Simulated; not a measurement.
# NO3, r2SCAN: a self-consistent calculation at fixed positions

Program: an electronic-structure code (development build), plane waves with its own PAW datasets. The system is an isolated atom, molecule or cluster in a periodic box.

## Input

Lengths are in Å, energies in eV and positions fractional. Keys for the starting density, mixing and convergence are left out.

```yaml
crystal:
  lattice:
    - [10.697108, 0.0, 0.0]
    - [0.0, 11.285633, 0.0]
    - [0.0, 0.0, 10.6724]
  atoms:
    - { symbol: "N", position: [0.520724964, 0.515959214, 0.504981129] }
    - { symbol: O, position: [0.570454247, 0.592854294, 0.430540172] }
    - { symbol: O, position: [0.429545753, 0.548097926, 0.569459828] }
    - { symbol: O, position: [0.563576634, 0.407145706, 0.488562754] }
kpoints:
  mp_grid: { grid: [1, 1, 1], shift: [0.0, 0.0, 0.0] }
magnetization:
  spin_polarized: true
scf:
  occupations: { method: fermi_dirac }
hamiltonian:
  pseudopotentials: { kind: paw }
  xc: r2scan
basis:
  ecutwfc: 500
```

## Result

- Free energy: -2082.1217 eV per cell, -520.5304 eV per atom (its zero depends on the PAW datasets)
- Energy extrapolated to zero smearing: -2082.1215 eV per cell
- Valence electrons: 23
- k-points at the start of the run: 1
- Spin: collinear
- Total spin moment of the cell: about -1.0 μB

Electrons near each atom are the smooth valence density's integral over a sphere (radii in Å: N 1.02, O 0.95). The spheres may overlap, only waves up to 11 Å⁻¹ are summed, and the values aren't ionic charges. The spin moments are the program's own, from other spheres that don't overlap.

| Atom | Electrons | Spin moment, μB |
|---|---|---|
| N 1 | 6.38 | 0.02 |
| O 2 | 5.74 | -0.30 |
| O 3 | 5.87 | -0.11 |
| O 4 | 5.69 | -0.25 |

Long-wave Fourier components of the smooth valence density, as its integral over the cell times exp(-iG·r), in electrons:

| h k l | d, Å | Re | Im |
|---|---|---|---|
| 0 1 0 | 11.286 | -20.1 | 2.21 |
| 1 0 0 | 10.697 | -20.6 | 2.88 |
| 0 0 1 | 10.672 | -21.2 | -0.27 |
| 1 1 0 | 7.764 | 18.6 | -4.05 |
| 1 -1 0 | 7.764 | 17.5 | -0.21 |
| 0 1 1 | 7.754 | 18.9 | -1.78 |
| 0 1 -1 | 7.754 | 18.1 | -1.60 |
| 1 0 1 | 7.555 | 21.2 | -2.55 |
| 1 0 -1 | 7.555 | 16.7 | -3.02 |
| 1 1 1 | 6.278 | -19.5 | 4.42 |
| 1 1 -1 | 6.278 | -14.9 | 2.68 |
| 1 -1 1 | 6.278 | -17.7 | -0.07 |
| 1 -1 -1 | 6.278 | -14.4 | 1.31 |
| 0 2 0 | 5.643 | 12.8 | -3.91 |

This state isn't known to be the ground state.
